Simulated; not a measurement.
# Dy4Sn2Ge4, PBE: a self-consistent calculation at fixed positions

Program: an electronic-structure code (development build), plane waves with its own PAW datasets. The cell is a known structure type with other elements put in, then strained and with its atoms displaced. It was generated, and needn't be a real material.

## Input

Lengths are in Å, energies in eV and positions fractional. Keys for the starting density, mixing and convergence are left out.

```yaml
crystal:
  lattice:
    - [7.079256, -0.032846, 0.077033]
    - [-0.032846, 7.061225, 0.075008]
    - [0.044021, 0.042864, 4.053819]
  atoms:
    - { symbol: Dy, position: [0.175706, 0.665149, 0.507795] }
    - { symbol: Dy, position: [0.320132, 0.171531, 0.510545] }
    - { symbol: Dy, position: [0.834536, 0.334353, 0.513398] }
    - { symbol: Dy, position: [0.682692, 0.826999, 0.507402] }
    - { symbol: Sn, position: [0.002599, 0.011765, 0.004524] }
    - { symbol: Sn, position: [0.494025, 0.49705, 0.002534] }
    - { symbol: Ge, position: [0.378206, 0.871653, 0.992846] }
    - { symbol: Ge, position: [0.11683, 0.391381, 0.994241] }
    - { symbol: Ge, position: [0.630259, 0.139479, 0.006152] }
    - { symbol: Ge, position: [0.881243, 0.631612, 0.010389] }
kpoints:
  mp_grid: { grid: [3, 3, 5], shift: [0.5, 0.5, 0.0] }
magnetization:
  spin_polarized: false
scf:
  occupations: { method: fermi_dirac }
  lower_state_search: "off"
hamiltonian:
  pseudopotentials: { kind: paw }
  xc: pbe
basis:
  ecutwfc: 420
```

## Result

- Free energy: -71641.4115 eV per cell, -7164.1412 eV per atom (its zero depends on the PAW datasets)
- Energy extrapolated to zero smearing: -71639.9723 eV per cell
- Valence electrons: 164
- k-points at the start of the run: 23
- Spin: not polarised

Electrons near each atom are the smooth valence density's integral over a sphere (radii in Å: Dy 1.40, Sn 1.40, Ge 1.40). The spheres may overlap, only waves up to 11 Å⁻¹ are summed, and the values aren't ionic charges.

| Atom | Electrons |
|---|---|
| Dy 1 | 18.08 |
| Dy 2 | 18.03 |
| Dy 3 | 18.07 |
| Dy 4 | 18.03 |
| Sn 5 | 12.37 |
| Sn 6 | 12.39 |
| Ge 7 | 13.17 |
| Ge 8 | 13.32 |
| Ge 9 | 13.19 |
| Ge 10 | 13.26 |

Long-wave Fourier components of the smooth valence density, as its integral over the cell times exp(-iG·r), in electrons:

| h k l | d, Å | Re | Im |
|---|---|---|---|
| 1 0 0 | 7.078 | 3.12 | -0.49 |
| 0 1 0 | 7.060 | -2.98 | -0.34 |
| 1 -1 0 | 5.023 | -16.6 | 1.37 |
| 1 1 0 | 4.974 | -16.2 | 0.74 |
| 0 0 1 | 4.052 | 4.39 | 3.04 |
| 1 0 1 | 3.550 | 0.27 | 0.18 |
| 0 1 1 | 3.547 | 0.51 | -0.41 |
| 2 0 0 | 3.539 | -13.4 | 1.75 |
| 0 2 0 | 3.530 | -12.1 | -1.25 |
| 1 0 -1 | 3.484 | -2.08 | 0.48 |
| 0 1 -1 | 3.483 | -0.99 | -0.24 |
| 1 1 1 | 3.190 | 12.5 | 0.49 |
| 2 -1 0 | 3.176 | -10.3 | 2.02 |
| 1 -2 0 | 3.171 | 14.9 | -2.32 |

This state isn't known to be the ground state.
